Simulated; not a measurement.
# ReO6YSr2, r2SCAN: a self-consistent calculation at fixed positions

Program: an electronic-structure code (development build), plane waves with its own PAW datasets. The cell is strained, with displaced atoms. It was generated, and needn't be a real material.

## Input

Lengths are in Å, energies in eV and positions fractional. Keys for the starting density, mixing and convergence are left out.

```yaml
crystal:
  lattice:
    - [0.044726, 4.107622, 4.110319]
    - [4.1292, -0.015926, 4.170971]
    - [4.101842, 4.140915, 0.011433]
  atoms:
    - { symbol: Re, position: [0.997044, 0.995553, 0.996997] }
    - { symbol: O, position: [0.763337, 0.248624, 0.236829] }
    - { symbol: O, position: [0.259023, 0.746156, 0.244925] }
    - { symbol: O, position: [0.252917, 0.757939, 0.760023] }
    - { symbol: O, position: [0.732945, 0.262211, 0.755493] }
    - { symbol: O, position: [0.250005, 0.245169, 0.745594] }
    - { symbol: O, position: [0.749474, 0.748796, 0.247474] }
    - { symbol: "Y", position: [0.480782, 0.491669, 0.509755] }
    - { symbol: Sr, position: [0.229705, 0.267362, 0.239788] }
    - { symbol: Sr, position: [0.731335, 0.761421, 0.776933] }
kpoints:
  mp_grid: { grid: [4, 4, 4], shift: [0.5, 0.0, 0.5] }
magnetization:
  spin_polarized: false
scf:
  occupations: { method: fermi_dirac }
  lower_state_search: "off"
hamiltonian:
  pseudopotentials: { kind: paw }
  xc: r2scan
basis:
  ecutwfc: 500
```

## Result

- Free energy: -25273.2523 eV per cell, -2527.3252 eV per atom (its zero depends on the PAW datasets)
- Energy extrapolated to zero smearing: -25273.1585 eV per cell
- Valence electrons: 82
- k-points at the start of the run: 32
- Spin: not polarised

Electrons near each atom are the smooth valence density's integral over a sphere (radii in Å: Re 1.40, O 0.95, Y 1.40, Sr 1.40). The spheres may overlap, only waves up to 11 Å⁻¹ are summed, and the values aren't ionic charges.

| Atom | Electrons |
|---|---|
| Re 1 | 13.84 |
| O 2 | 5.74 |
| O 3 | 5.74 |
| O 4 | 5.76 |
| O 5 | 5.72 |
| O 6 | 5.77 |
| O 7 | 5.71 |
| Y 8 | 9.83 |
| Sr 9 | 7.95 |
| Sr 10 | 7.96 |

Long-wave Fourier components of the smooth valence density, as its integral over the cell times exp(-iG·r), in electrons:

| h k l | d, Å | Re | Im |
|---|---|---|---|
| 0 1 0 | 4.797 | 3.07 | -0.08 |
| 1 1 1 | 4.773 | 2.98 | -0.17 |
| 0 0 1 | 4.755 | 6.15 | 0.58 |
| 1 0 0 | 4.704 | 2.96 | -0.73 |
| 1 1 0 | 4.134 | 15.5 | 0.32 |
| 1 0 1 | 4.132 | 15.7 | -0.50 |
| 0 1 1 | 4.093 | 15.9 | 2.46 |
| 0 1 -1 | 2.940 | 12.9 | 0.31 |
| 1 2 1 | 2.934 | 13.0 | 0.53 |
| 1 1 2 | 2.914 | 12.7 | 1.36 |
| 2 1 1 | 2.905 | 12.6 | 1.16 |
| 1 -1 0 | 2.901 | 12.8 | 1.82 |
| 1 0 -1 | 2.883 | 12.5 | 3.42 |
| 1 2 0 | 2.510 | 2.46 | -0.47 |

This state isn't known to be the ground state.
